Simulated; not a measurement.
# O2Bi2F2Ca2, r2SCAN: a self-consistent calculation at fixed positions

Program: an electronic-structure code (development build), plane waves with its own PAW datasets. The cell is disordered. It was generated, and needn't be a real material.

## Input

Lengths are in Å, energies in eV and positions fractional. Keys for the starting density, mixing and convergence are left out.

```yaml
crystal:
  lattice:
    - [7.350101, 0.354557, -0.596435]
    - [0.555224, 5.104717, 0.109143]
    - [1.430304, -0.803807, 5.383611]
  atoms:
    - { symbol: O, position: [0.647078, 0.219774, 0.475387] }
    - { symbol: O, position: [0.299322, 0.156498, 0.052255] }
    - { symbol: Bi, position: [0.679137, 0.082267, 0.945048] }
    - { symbol: Bi, position: [0.387704, 0.571987, 0.315] }
    - { symbol: F, position: [0.767917, 0.552804, 0.851913] }
    - { symbol: F, position: [0.103541, 0.907949, 0.064653] }
    - { symbol: Ca, position: [0.840109, 0.665961, 0.355803] }
    - { symbol: Ca, position: [0.11747, 0.15931, 0.629369] }
kpoints:
  mp_grid: { grid: [3, 4, 3], shift: [0.0, 0.0, 0.0] }
magnetization:
  spin_polarized: false
scf:
  occupations: { method: fermi_dirac }
  lower_state_search: "off"
hamiltonian:
  pseudopotentials: { kind: paw }
  xc: r2scan
basis:
  ecutwfc: 500
```

## Result

- Free energy: -31219.0654 eV per cell, -3902.3832 eV per atom (its zero depends on the PAW datasets)
- Energy extrapolated to zero smearing: -31219.0013 eV per cell
- Valence electrons: 76
- k-points at the start of the run: 19
- Spin: not polarised

Electrons near each atom are the smooth valence density's integral over a sphere (radii in Å: O 0.95, Bi 1.40, F 0.96, Ca 1.40). The spheres may overlap, only waves up to 11 Å⁻¹ are summed, and the values aren't ionic charges.

| Atom | Electrons |
|---|---|
| O 1 | 5.38 |
| O 2 | 5.33 |
| Bi 3 | 12.51 |
| Bi 4 | 12.64 |
| F 5 | 6.65 |
| F 6 | 6.62 |
| Ca 7 | 8.19 |
| Ca 8 | 8.19 |

Long-wave Fourier components of the smooth valence density, as its integral over the cell times exp(-iG·r), in electrons:

| h k l | d, Å | Re | Im |
|---|---|---|---|
| 1 0 0 | 7.167 | -3.88 | 6.43 |
| 0 0 1 | 5.505 | 6.03 | -7.46 |
| 0 1 0 | 5.036 | 3.33 | -4.80 |
| 1 0 1 | 4.821 | -9.76 | 9.61 |
| 1 1 0 | 4.503 | 5.18 | 3.28 |
| 1 0 -1 | 4.019 | 8.61 | -3.96 |
| 0 1 -1 | 3.967 | 2.51 | -9.33 |
| 1 -1 0 | 3.822 | 7.26 | -7.57 |
| 2 0 0 | 3.584 | -16.1 | -4.99 |
| 0 1 1 | 3.507 | 24.0 | 7.13 |
| 1 1 1 | 3.497 | 5.66 | -4.00 |
| 1 1 -1 | 3.474 | -9.92 | 10.1 |
| 1 -1 1 | 3.469 | -2.96 | -10.0 |
| 2 0 1 | 3.297 | 6.83 | -10.5 |

This state isn't known to be the ground state.
